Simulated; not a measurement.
# In2Te4Ag2, PBE: a self-consistent calculation at fixed positions

Program: an electronic-structure code (development build), plane waves with its own PAW datasets. The cell is strained, with displaced atoms. It was generated, and needn't be a real material.

## Input

Lengths are in Å, energies in eV and positions fractional. Keys for the starting density, mixing and convergence are left out.

```yaml
crystal:
  lattice:
    - [0.038414, 6.320777, -0.057411]
    - [6.395358, 0.038414, -0.040877]
    - [3.256811, 3.235669, -6.020215]
  atoms:
    - { symbol: In, position: [0.500317, 0.50041, 0.005316] }
    - { symbol: In, position: [0.251358, 0.763285, 0.499482] }
    - { symbol: Te, position: [0.377215, 0.380499, 0.761656] }
    - { symbol: Te, position: [0.622851, 0.134392, 0.238566] }
    - { symbol: Te, position: [0.869521, 0.857198, 0.755506] }
    - { symbol: Te, position: [0.144896, 0.641067, 0.246986] }
    - { symbol: Ag, position: [0.010567, 0.018215, 0.99069] }
    - { symbol: Ag, position: [0.750034, 0.257444, 0.503929] }
kpoints:
  mp_grid: { grid: [3, 3, 3], shift: [0.5, 0.5, 0.0] }
magnetization:
  spin_polarized: false
scf:
  occupations: { method: fermi_dirac }
  lower_state_search: "off"
hamiltonian:
  pseudopotentials: { kind: paw }
  xc: pbe
basis:
  ecutwfc: 420
```

## Result

- Free energy: -54297.5189 eV per cell, -6787.1899 eV per atom (its zero depends on the PAW datasets)
- Energy extrapolated to zero smearing: -54297.5188 eV per cell
- Valence electrons: 128
- k-points at the start of the run: 14
- Spin: not polarised

Electrons near each atom are the smooth valence density's integral over a sphere (radii in Å: In 1.40, Te 1.40, Ag 1.40). The spheres may overlap, only waves up to 11 Å⁻¹ are summed, and the values aren't ionic charges.

| Atom | Electrons |
|---|---|
| In 1 | 11.73 |
| In 2 | 11.64 |
| Te 3 | 14.27 |
| Te 4 | 14.29 |
| Te 5 | 14.29 |
| Te 6 | 14.26 |
| Ag 7 | 18.14 |
| Ag 8 | 18.08 |

Long-wave Fourier components of the smooth valence density, as its integral over the cell times exp(-iG·r), in electrons:

| h k l | d, Å | Re | Im |
|---|---|---|---|
| 0 0 1 | 5.970 | 2.68 | 1.00 |
| 0 1 1 | 5.668 | 5.38 | 2.76 |
| 1 0 1 | 5.628 | 2.95 | -4.68 |
| 0 1 0 | 5.607 | 4.95 | -6.17 |
| 1 0 0 | 5.544 | 3.99 | 4.10 |
| 1 1 1 | 4.522 | -0.15 | -2.38 |
| 1 -1 0 | 4.468 | 0.01 | -1.99 |
| 1 1 2 | 3.644 | 43.6 | -46.9 |
| 1 -1 1 | 3.584 | 45.7 | 45.2 |
| 1 -1 -1 | 3.571 | 45.5 | -41.3 |
| 1 1 0 | 3.567 | 46.9 | 38.6 |
| 0 1 2 | 3.399 | 5.24 | -7.66 |
| 1 0 2 | 3.396 | 8.66 | 7.53 |
| 0 1 -1 | 3.360 | 5.59 | 3.62 |

This state isn't known to be the ground state.
